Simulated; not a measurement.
# O4Gd2Na2, PBE: a self-consistent calculation at fixed positions

Program: an electronic-structure code (development build), plane waves with its own PAW datasets. The cell is disordered. It was generated, and needn't be a real material.

## Input

Lengths are in Å, energies in eV and positions fractional. Keys for the starting density, mixing and convergence are left out.

```yaml
crystal:
  lattice:
    - [5.142305, 1.003828, 0.270494]
    - [0.508564, 4.970359, -0.07665]
    - [0.383309, -0.315351, 4.819092]
  atoms:
    - { symbol: O, position: [0.505813, 0.100096, 0.493037] }
    - { symbol: O, position: [0.945525, 0.16515, 0.372066] }
    - { symbol: O, position: [0.77806, 0.039293, 0.607344] }
    - { symbol: O, position: [0.715224, 0.441874, 0.852006] }
    - { symbol: Gd, position: [0.571498, 0.586875, 0.419679] }
    - { symbol: Gd, position: [0.14449, 0.093738, 0.802374] }
    - { symbol: Na, position: [0.088373, 0.632915, 0.13286] }
    - { symbol: Na, position: [0.626961, 0.059582, 0.054629] }
kpoints:
  mp_grid: { grid: [4, 4, 4], shift: [0.5, 0.0, 0.5] }
magnetization:
  spin_polarized: false
scf:
  occupations: { method: fermi_dirac }
  lower_state_search: "off"
hamiltonian:
  pseudopotentials: { kind: paw }
  xc: pbe
basis:
  ecutwfc: 420
```

## Result

- Free energy: -23888.7678 eV per cell, -2986.0960 eV per atom (its zero depends on the PAW datasets)
- Energy extrapolated to zero smearing: -23887.9447 eV per cell
- Valence electrons: 78
- k-points at the start of the run: 32
- Spin: not polarised

Electrons near each atom are the smooth valence density's integral over a sphere (radii in Å: O 0.95, Gd 1.40, Na 1.40). The spheres may overlap, only waves up to 11 Å⁻¹ are summed, and the values aren't ionic charges.

| Atom | Electrons |
|---|---|
| O 1 | 5.66 |
| O 2 | 5.57 |
| O 3 | 5.64 |
| O 4 | 5.55 |
| Gd 5 | 15.92 |
| Gd 6 | 16.05 |
| Na 7 | 8.43 |
| Na 8 | 8.68 |

Long-wave Fourier components of the smooth valence density, as its integral over the cell times exp(-iG·r), in electrons:

| h k l | d, Å | Re | Im |
|---|---|---|---|
| 1 0 0 | 4.970 | -3.42 | 9.04 |
| 0 0 1 | 4.782 | -5.25 | 1.85 |
| 0 1 0 | 4.754 | 8.67 | -8.65 |
| 1 1 0 | 4.106 | 8.75 | -9.94 |
| 1 0 1 | 3.724 | 16.9 | -1.25 |
| 0 1 -1 | 3.576 | -8.04 | -13.9 |
| 1 0 -1 | 3.222 | 6.49 | -12.2 |
| 0 1 1 | 3.198 | 13.3 | 11.1 |
| 1 1 1 | 3.151 | 4.58 | 9.12 |
| 1 1 -1 | 3.081 | -18.1 | 8.04 |
| 1 -1 0 | 3.013 | 4.48 | 0.25 |
| 1 -1 1 | 2.752 | -5.75 | 2.91 |
| 2 1 0 | 2.537 | -1.81 | 4.15 |
| 2 0 0 | 2.485 | 5.70 | -25.1 |

This state isn't known to be the ground state.
